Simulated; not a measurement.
# TmCl2, PBEsol +U with spin-orbit coupling: a self-consistent calculation at fixed positions

Program: an electronic-structure code (development build), plane waves with its own PAW datasets. The cell is a known structure type with other elements put in, at an estimated volume. It was generated, and needn't be a real material.

## Input

Lengths are in Å, energies in eV and positions fractional. Keys for the starting density, mixing and convergence are left out.

```yaml
crystal:
  lattice:
    - [0.0, 3.3284761, 3.3284761]
    - [3.3284761, 0.0, 3.3284761]
    - [3.3284761, 3.3284761, 0.0]
  atoms:
    - { symbol: Tm, position: [0.0, 0.0, 0.0] }
    - { symbol: Cl, position: [0.25, 0.25, 0.25] }
    - { symbol: Cl, position: [0.75, 0.75, 0.75] }
kpoints:
  mp_grid: { grid: [5, 5, 5], shift: [0.0, 0.0, 0.0] }
magnetization:
  noncollinear: true
  spin_orbit: true
scf:
  occupations: { method: fermi_dirac }
hamiltonian:
  pseudopotentials: { kind: paw_fr }
  xc: pbesol
  hubbard:
    projectors: all-electron-ortho-atomic
    sites: [{ species: Tm, l: f, u: 4.77, j: 0.63 }]
basis:
  ecutwfc: 420
```

## Result

- Free energy: -14937.3402 eV per cell, -4979.1134 eV per atom (its zero depends on the PAW datasets)
- Energy extrapolated to zero smearing: -14937.2690 eV per cell
- Valence electrons: 37
- k-points at the start of the run: 63 (the crystal's symmetry wasn't imposed)
- Spin: spinor wavefunctions, with every site's spin moment under 0.01 μB

Electrons near each atom are the smooth valence density's integral over a sphere (radii in Å: Tm 1.40, Cl 1.28). The spheres may overlap, only waves up to 11 Å⁻¹ are summed, and the values aren't ionic charges.

| Atom | Electrons |
|---|---|
| Tm 1 | 20.84 |
| Cl 2 | 6.26 |
| Cl 3 | 6.26 |

Eigenvalues of the Hubbard occupation matrices (spin and orbital together):

- Tm 1 4f: 0.49 0.49 1.00 1.00 1.00 1.00 1.00 1.00 1.00 1.00 1.00 1.00 1.00 1.00

Long-wave Fourier components of the smooth valence density, as the integral over the cell of the density times exp(-iG·r), in electrons:

| h k l | d, Å | Re | Im |
|---|---|---|---|
| 0 0 1 | 3.843 | 17.9 | 0.00 |
| 0 1 0 | 3.843 | 17.9 | 0.00 |
| 1 0 0 | 3.843 | 17.9 | 0.00 |
| 1 1 1 | 3.843 | 17.9 | 0.00 |
| 0 1 1 | 3.329 | 8.69 | 0.00 |
| 1 0 1 | 3.329 | 8.69 | 0.00 |
| 1 1 0 | 3.329 | 8.69 | 0.00 |
| 1 2 1 | 2.354 | 18.1 | 0.00 |
| 2 1 1 | 2.354 | 18.1 | 0.00 |
| 0 1 -1 | 2.354 | 18.1 | 0.00 |
| 1 0 -1 | 2.354 | 18.1 | 0.00 |
| 1 1 2 | 2.354 | 18.1 | 0.00 |
| 1 -1 0 | 2.354 | 18.1 | 0.00 |
| 0 1 2 | 2.007 | 11.8 | 0.00 |

A later search on this cell and these settings reached a state 438 meV per atom lower, so the state above isn't the ground state. An open f shell has many self-consistent states, and a run often ends in a higher one.
